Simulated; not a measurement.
# Yb2N2, r2SCAN +U: a self-consistent calculation at fixed positions

Program: an electronic-structure code (development build), plane waves with its own PAW datasets. The cell is a known structure type with other elements put in, at an estimated volume. It was generated, and needn't be a real material.

## Input

Lengths are in Å, energies in eV and positions fractional. Keys for the starting density, mixing and convergence are left out.

```yaml
crystal:
  lattice:
    - [4.80171151, 2.40085575, 2.40085575]
    - [2.40085575, 4.80171151, 2.40085575]
    - [2.40085575, 2.40085575, 4.80171151]
  atoms:
    - { symbol: Yb, position: [0.0, 0.0, 0.0], spin: 1.0 }
    - { symbol: Yb, position: [0.5, 0.5, 0.5], spin: 1.0 }
    - { symbol: "N", position: [0.25, 0.25, 0.25] }
    - { symbol: "N", position: [0.75, 0.75, 0.75] }
kpoints:
  mp_grid: { grid: [6, 6, 6], shift: [0.5, 0.5, 0.5] }
magnetization:
  spin_polarized: true
scf:
  occupations: { method: fermi_dirac }
hamiltonian:
  pseudopotentials: { kind: paw }
  xc: r2scan
  hubbard:
    projectors: all-electron-ortho-atomic
    sites: [{ species: Yb, l: f, u_eff: 5.26 }]
basis:
  ecutwfc: 500
```

## Result

- Free energy: -28387.0826 eV per cell, -7096.7707 eV per atom (its zero depends on the PAW datasets)
- Energy extrapolated to zero smearing: -28387.0819 eV per cell
- Valence electrons: 58
- k-points at the start of the run: 108 (the crystal's symmetry wasn't imposed)
- Spin: collinear
- Total spin moment of the cell: about 2.0 μB

Electrons near each atom are the smooth valence density's integral over a sphere (radii in Å: Yb 1.40, N 1.02). The spheres may overlap, only waves up to 11 Å⁻¹ are summed, and the values aren't ionic charges. The spin moments are the program's own, from other spheres that don't overlap.

| Atom | Electrons | Spin moment, μB |
|---|---|---|
| Yb 1 | 22.07 | 0.99 |
| Yb 2 | 22.07 | 0.99 |
| N 3 | 4.91 | 0.00 |
| N 4 | 4.91 | 0.00 |

Long-wave Fourier components of the smooth valence density, as its integral over the cell times exp(-iG·r), in electrons:

| h k l | d, Å | Re | Im |
|---|---|---|---|
| 0 1 1 | 2.772 | 24.4 | 0.00 |
| 1 0 1 | 2.772 | 24.4 | 0.00 |
| 1 1 0 | 2.772 | 24.4 | 0.00 |
| 2 2 2 | 2.772 | 24.4 | 0.00 |
| 1 1 2 | 2.401 | 33.5 | 0.00 |
| 1 2 1 | 2.401 | 33.5 | 0.00 |
| 2 1 1 | 2.401 | 33.5 | 0.00 |
| 1 -1 0 | 1.698 | 21.9 | 0.00 |
| 1 0 -1 | 1.698 | 21.9 | 0.00 |
| 0 1 -1 | 1.698 | 21.9 | 0.00 |
| 2 3 3 | 1.698 | 21.9 | 0.00 |
| 3 2 3 | 1.698 | 21.9 | 0.00 |
| 3 3 2 | 1.698 | 21.9 | 0.00 |
| 1 1 -1 | 1.464 | 0.04 | 0.00 |

This state isn't known to be the ground state.
